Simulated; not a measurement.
# MoSb3, r2SCAN: a self-consistent calculation at fixed positions

Program: an electronic-structure code (development build), plane waves with its own PAW datasets. The cell is a known structure type with other elements put in, at an estimated volume. It was generated, and needn't be a real material.

## Input

Lengths are in Å, energies in eV and positions fractional. Keys for the starting density, mixing and convergence are left out.

```yaml
crystal:
  lattice:
    - [0.0, 4.288918, 0.0]
    - [4.288918, 0.0, 0.0]
    - [2.144459, 2.144459, -4.917116]
  atoms:
    - { symbol: Mo, position: [0.0, 0.0, 0.0] }
    - { symbol: Sb, position: [0.75, 0.25, 0.5] }
    - { symbol: Sb, position: [0.25, 0.75, 0.5] }
    - { symbol: Sb, position: [0.5, 0.5, 0.0] }
kpoints:
  mp_grid: { grid: [5, 5, 4], shift: [0.0, 0.0, 0.5] }
magnetization:
  spin_polarized: false
scf:
  occupations: { method: methfessel_paxton, width: 0.1207 }
  lower_state_search: "off"
hamiltonian:
  pseudopotentials: { kind: paw }
  xc: r2scan
basis:
  ecutwfc: 500
```

## Result

- Free energy: -24461.6269 eV per cell, -6115.4067 eV per atom (its zero depends on the PAW datasets)
- Energy extrapolated to zero smearing: -24461.6265 eV per cell
- Valence electrons: 59
- k-points at the start of the run: 30
- Spin: not polarised

Electrons near each atom are the smooth valence density's integral over a sphere (radii in Å: Mo 1.40, Sb 1.40). The spheres may overlap, only waves up to 11 Å⁻¹ are summed, and the values aren't ionic charges.

| Atom | Electrons |
|---|---|
| Mo 1 | 12.34 |
| Sb 2 | 13.09 |
| Sb 3 | 13.09 |
| Sb 4 | 13.13 |

Long-wave Fourier components of the smooth valence density, as its integral over the cell times exp(-iG·r), in electrons:

| h k l | d, Å | Re | Im |
|---|---|---|---|
| 0 0 1 | 4.917 | -0.89 | 0.00 |
| 0 1 0 | 3.931 | -1.03 | 0.00 |
| 0 1 1 | 3.931 | -1.03 | 0.00 |
| 1 0 0 | 3.931 | -1.03 | 0.00 |
| 1 0 1 | 3.931 | -1.03 | 0.00 |
| 1 1 1 | 3.033 | -1.21 | 0.00 |
| 1 -1 0 | 3.033 | -1.20 | 0.00 |
| 0 1 2 | 2.604 | -1.33 | 0.00 |
| 0 1 -1 | 2.604 | -1.31 | 0.00 |
| 1 0 2 | 2.604 | -1.33 | 0.00 |
| 1 0 -1 | 2.604 | -1.31 | 0.00 |
| 1 1 0 | 2.581 | 29.6 | 0.00 |
| 1 1 2 | 2.581 | 29.6 | 0.00 |
| 1 -1 1 | 2.581 | 29.6 | 0.00 |

This state isn't known to be the ground state.
